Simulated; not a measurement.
# K2LiAlF6, HSE06: a self-consistent calculation at fixed positions

Program: an electronic-structure code (development build), plane waves with its own PAW datasets. The cell is strained, with displaced atoms. It was generated, and needn't be a real material.

## Input

Lengths are in Å, energies in eV and positions fractional. Keys for the starting density, mixing and convergence are left out.

```yaml
crystal:
  lattice:
    - [0.208035, 4.042797, 3.918538]
    - [3.906698, 0.156665, 3.969909]
    - [3.94294, 4.13041, 0.120423]
  atoms:
    - { symbol: K, position: [0.257994, 0.255509, 0.253308] }
    - { symbol: K, position: [0.735335, 0.752017, 0.762553] }
    - { symbol: Li, position: [0.488777, 0.511415, 0.515469] }
    - { symbol: Al, position: [0.987454, 0.995146, 0.007398] }
    - { symbol: F, position: [0.762883, 0.231155, 0.227088] }
    - { symbol: F, position: [0.253831, 0.761098, 0.226436] }
    - { symbol: F, position: [0.246355, 0.74283, 0.785687] }
    - { symbol: F, position: [0.764646, 0.233542, 0.76043] }
    - { symbol: F, position: [0.241892, 0.208894, 0.757035] }
    - { symbol: F, position: [0.795361, 0.745636, 0.227449] }
kpoints:
  mp_grid: { grid: [3, 2, 2], shift: [0, 0, 0] }
magnetization:
  spin_polarized: false
scf:
  occupations: { method: fermi_dirac, width: 0.0574 }
hamiltonian:
  pseudopotentials: { kind: paw }
  xc: hse06
basis:
  ecutwfc: 420
```

## Result

The hybrid ran on the mesh above. Its free energy and density were then corrected to a 4×4×4 mesh, by adding the change that a PBE run showed between the two meshes.

- Free energy: -8684.3628 eV per cell, -868.4363 eV per atom (its zero depends on the PAW datasets)
- Valence electrons: 66
- k-points at the start of the run: 8
- Spin: not polarised

Electrons near each atom are the smooth valence density's integral over a sphere (radii in Å: K 1.40, Li 1.40, Al 1.40, F 0.96). The spheres may overlap, only waves up to 11 Å⁻¹ are summed, and the values aren't ionic charges.

| Atom | Electrons |
|---|---|
| K 1 | 7.89 |
| K 2 | 7.89 |
| Li 3 | 3.13 |
| Al 4 | 4.73 |
| F 5 | 6.82 |
| F 6 | 6.79 |
| F 7 | 6.83 |
| F 8 | 6.79 |
| F 9 | 6.81 |
| F 10 | 6.84 |

Long-wave Fourier components of the smooth valence density, as its integral over the cell times exp(-iG·r), in electrons:

| h k l | d, Å | Re | Im |
|---|---|---|---|
| 1 1 1 | 4.693 | 5.10 | 0.43 |
| 0 0 1 | 4.501 | 4.29 | 0.18 |
| 0 1 0 | 4.452 | 1.87 | 0.47 |
| 1 0 0 | 4.368 | 1.22 | -0.43 |
| 1 0 1 | 4.002 | 2.87 | -1.15 |
| 1 1 0 | 3.881 | 3.48 | -0.04 |
| 0 1 1 | 3.813 | 3.06 | 3.08 |
| 1 1 2 | 2.850 | 1.52 | -0.18 |
| 2 1 1 | 2.808 | 1.45 | 0.56 |
| 1 2 1 | 2.781 | 1.72 | -4.00 |
| 0 1 -1 | 2.765 | 1.05 | 0.87 |
| 1 -1 0 | 2.679 | 0.42 | -0.08 |
| 1 0 -1 | 2.662 | 1.18 | 1.48 |
| 2 1 2 | 2.460 | 1.28 | 0.19 |

This state isn't known to be the ground state.
